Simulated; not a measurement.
# Ni8Sc4, a composed functional: a self-consistent calculation at fixed positions

Program: an electronic-structure code (development build), plane waves with its own PAW datasets. The cell is a known structure type with other elements put in, at an estimated volume. It was generated, and needn't be a real material.

## Input

Lengths are in Å, energies in eV and positions fractional. Keys for the starting density, mixing and convergence are left out.

```yaml
crystal:
  lattice:
    - [4.997343, 0.0, 0.0]
    - [-2.498672, 4.327826, 0.0]
    - [0.0, 0.0, 8.145926]
  atoms:
    - { symbol: Ni, position: [0.0, 0.0, 0.0] }
    - { symbol: Ni, position: [0.0, 0.0, 0.5] }
    - { symbol: Sc, position: [0.3333, 0.6667, 0.063] }
    - { symbol: Sc, position: [0.6666, 0.3333, 0.563] }
    - { symbol: Sc, position: [0.3333, 0.6667, 0.437] }
    - { symbol: Sc, position: [0.6667, 0.3334, 0.937] }
    - { symbol: Ni, position: [0.833, 0.666, 0.25] }
    - { symbol: Ni, position: [0.167, 0.833, 0.75] }
    - { symbol: Ni, position: [0.334, 0.167, 0.25] }
    - { symbol: Ni, position: [0.167, 0.334, 0.75] }
    - { symbol: Ni, position: [0.833, 0.167, 0.25] }
    - { symbol: Ni, position: [0.666, 0.833, 0.75] }
kpoints:
  mp_grid: { grid: [4, 4, 3], shift: [0.0, 0.0, 0.5] }
magnetization:
  spin_polarized: false
scf:
  occupations: { method: cold, width: 0.212 }
  lower_state_search: "off"
hamiltonian:
  pseudopotentials: { kind: paw }
  xc:
    exchange: { pbe: { weight: 1.0, kappa: 0.596, mu: 0.2318 } }
    correlation: pbe
basis:
  ecutwfc: 420
```

## Result

- Free energy: -55278.6163 eV per cell, -4606.5514 eV per atom (its zero depends on the PAW datasets)
- Energy extrapolated to zero smearing: -55278.6413 eV per cell
- Valence electrons: 188
- k-points at the start of the run: 17
- Spin: not polarised

Electrons near each atom are the smooth valence density's integral over a sphere (radii in Å: Ni 1.38, Sc 1.40). The spheres may overlap, only waves up to 11 Å⁻¹ are summed, and the values aren't ionic charges.

| Atom | Electrons |
|---|---|
| Ni 1 | 17.76 |
| Ni 2 | 17.76 |
| Sc 3 | 9.46 |
| Sc 4 | 9.46 |
| Sc 5 | 9.46 |
| Sc 6 | 9.46 |
| Ni 7 | 17.77 |
| Ni 8 | 17.77 |
| Ni 9 | 17.77 |
| Ni 10 | 17.77 |
| Ni 11 | 17.77 |
| Ni 12 | 17.77 |

Long-wave Fourier components of the smooth valence density, as the integral over the cell of the density times exp(-iG·r), in electrons:

| h k l | d, Å | Re | Im |
|---|---|---|---|
| 1 -1 0 | 4.328 | 30.3 | -0.01 |
| 0 1 0 | 4.328 | 30.3 | 0.00 |
| 1 0 0 | 4.328 | 30.3 | 0.00 |
| 0 0 2 | 4.073 | -39.3 | 0.00 |
| 1 -1 1 | 3.822 | -16.1 | 0.00 |
| 1 -1 -1 | 3.822 | 16.1 | 0.00 |
| 0 1 1 | 3.822 | -16.1 | 0.00 |
| 0 1 -1 | 3.822 | 16.1 | 0.00 |
| 1 0 1 | 3.822 | 16.1 | 0.00 |
| 1 0 -1 | 3.822 | -16.1 | 0.00 |
| 1 -1 2 | 2.966 | 5.03 | 0.00 |
| 1 -1 -2 | 2.966 | 5.03 | 0.00 |
| 0 1 2 | 2.966 | 5.04 | 0.00 |
| 0 1 -2 | 2.966 | 5.04 | 0.00 |

This state isn't known to be the ground state. Spin polarisation was switched off, and a magnetic state may lie much lower.
